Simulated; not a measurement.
# Ta2I4O2, PBE: a self-consistent calculation at fixed positions

Program: an electronic-structure code (development build), plane waves with its own PAW datasets. The cell is strained, with displaced atoms. It was generated, and needn't be a real material.

## Input

Lengths are in Å, energies in eV and positions fractional. Keys for the starting density, mixing and convergence are left out.

```yaml
crystal:
  lattice:
    - [-0.073943, 3.772382, 0.060669]
    - [7.562606, -2.032677, -0.135222]
    - [2.041321, -0.15091, -7.29448]
  atoms:
    - { symbol: Ta, position: [0.95549, 0.972193, 0.730904] }
    - { symbol: Ta, position: [0.957407, 0.000731, 0.274056] }
    - { symbol: I, position: [0.127701, 0.281548, 0.926835] }
    - { symbol: I, position: [0.875749, 0.750769, 0.082436] }
    - { symbol: I, position: [0.147042, 0.310268, 0.419146] }
    - { symbol: I, position: [0.79803, 0.673014, 0.568691] }
    - { symbol: O, position: [0.477058, 0.997853, 0.712558] }
    - { symbol: O, position: [0.430967, 0.983059, 0.32308] }
kpoints:
  mp_grid: { grid: [5, 3, 3], shift: [0.0, 0.0, 0.0] }
magnetization:
  spin_polarized: false
scf:
  occupations: { method: fermi_dirac }
  lower_state_search: "off"
hamiltonian:
  pseudopotentials: { kind: paw }
  xc: pbe
basis:
  ecutwfc: 420
```

## Result

- Free energy: -51055.3093 eV per cell, -6381.9137 eV per atom (its zero depends on the PAW datasets)
- Energy extrapolated to zero smearing: -51055.3048 eV per cell
- Valence electrons: 106
- k-points at the start of the run: 23
- Spin: not polarised

Electrons near each atom are the smooth valence density's integral over a sphere (radii in Å: Ta 1.40, I 1.40, O 0.95). The spheres may overlap, only waves up to 11 Å⁻¹ are summed, and the values aren't ionic charges.

| Atom | Electrons |
|---|---|
| Ta 1 | 11.51 |
| Ta 2 | 11.55 |
| I 3 | 15.11 |
| I 4 | 15.23 |
| I 5 | 15.13 |
| I 6 | 15.14 |
| O 7 | 5.82 |
| O 8 | 5.80 |

Long-wave Fourier components of the smooth valence density, as the integral over the cell of the density times exp(-iG·r), in electrons:

| h k l | d, Å | Re | Im |
|---|---|---|---|
| 0 0 1 | 7.263 | -7.24 | -1.34 |
| 0 1 0 | 7.217 | 18.0 | 2.15 |
| 0 1 1 | 6.041 | 1.87 | -1.76 |
| 0 1 -1 | 4.521 | 1.28 | 0.55 |
| 0 1 2 | 3.688 | 6.94 | -0.92 |
| 1 -1 0 | 3.673 | 35.4 | 3.79 |
| 0 2 1 | 3.670 | -7.64 | 7.49 |
| 0 0 2 | 3.631 | 4.51 | 2.49 |
| 1 0 0 | 3.621 | 32.6 | 3.11 |
| 0 2 0 | 3.608 | -12.8 | 6.83 |
| 1 -1 -1 | 3.421 | 1.13 | 1.57 |
| 1 0 1 | 3.295 | 3.35 | -4.74 |
| 1 0 -1 | 3.189 | 8.31 | 1.33 |
| 1 -1 1 | 3.151 | 1.77 | -0.32 |

This state isn't known to be the ground state.
